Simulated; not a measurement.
# OH2, a composed functional: a self-consistent calculation at fixed positions

Program: an electronic-structure code (development build), plane waves with its own PAW datasets. The system is an isolated atom, molecule or cluster in a periodic box.

## Input

Lengths are in Å, energies in eV and positions fractional. Keys for the starting density, mixing and convergence are left out.

```yaml
crystal:
  lattice:
    - [10.638776, 0.0, 0.0]
    - [0.0, 11.214443, 0.0]
    - [0.0, 0.0, 11.056782]
  atoms:
    - { symbol: O, position: [0.52712131, 0.481840776, 0.479999792] }
    - { symbol: H, position: [0.47287869, 0.448604583, 0.544998684] }
    - { symbol: H, position: [0.48192447, 0.551395417, 0.455001316] }
kpoints:
  mp_grid: { grid: [1, 1, 1], shift: [0.0, 0.0, 0.0] }
magnetization:
  spin_polarized: false
scf:
  occupations: { method: fixed }
  lower_state_search: "off"
hamiltonian:
  pseudopotentials: { kind: paw }
  xc: { exchange: b88, correlation: lyp }
basis:
  ecutwfc: 420
```

## Result

- Free energy: -601.1125 eV per cell, -200.3708 eV per atom (its zero depends on the PAW datasets)
- Valence electrons: 8
- k-points at the start of the run: 1
- Spin: not polarised

Electrons near each atom are the smooth valence density's integral over a sphere (radii in Å: O 0.95, H 0.66). The spheres may overlap, only waves up to 11 Å⁻¹ are summed, and the values aren't ionic charges.

| Atom | Electrons |
|---|---|
| O 1 | 5.93 |
| H 2 | 0.98 |
| H 3 | 1.08 |

Long-wave Fourier components of the smooth valence density, as its integral over the cell times exp(-iG·r), in electrons:

| h k l | d, Å | Re | Im |
|---|---|---|---|
| 0 1 0 | 11.214 | -7.67 | -0.73 |
| 0 0 1 | 11.057 | -7.66 | -0.80 |
| 1 0 0 | 10.639 | -7.63 | 0.90 |
| 0 1 1 | 7.873 | 7.34 | 1.48 |
| 0 1 -1 | 7.873 | 7.36 | -0.07 |
| 1 1 0 | 7.718 | 7.42 | -0.18 |
| 1 -1 0 | 7.718 | 7.22 | -1.57 |
| 1 0 1 | 7.666 | 7.44 | -0.10 |
| 1 0 -1 | 7.666 | 7.19 | -1.64 |
| 1 1 1 | 6.329 | -7.23 | -0.59 |
| 1 1 -1 | 6.329 | -7.00 | 0.95 |
| 1 -1 1 | 6.329 | -7.05 | 0.81 |
| 1 -1 -1 | 6.329 | -6.79 | 2.23 |
| 0 2 0 | 5.607 | 6.76 | 1.34 |

This state isn't known to be the ground state.
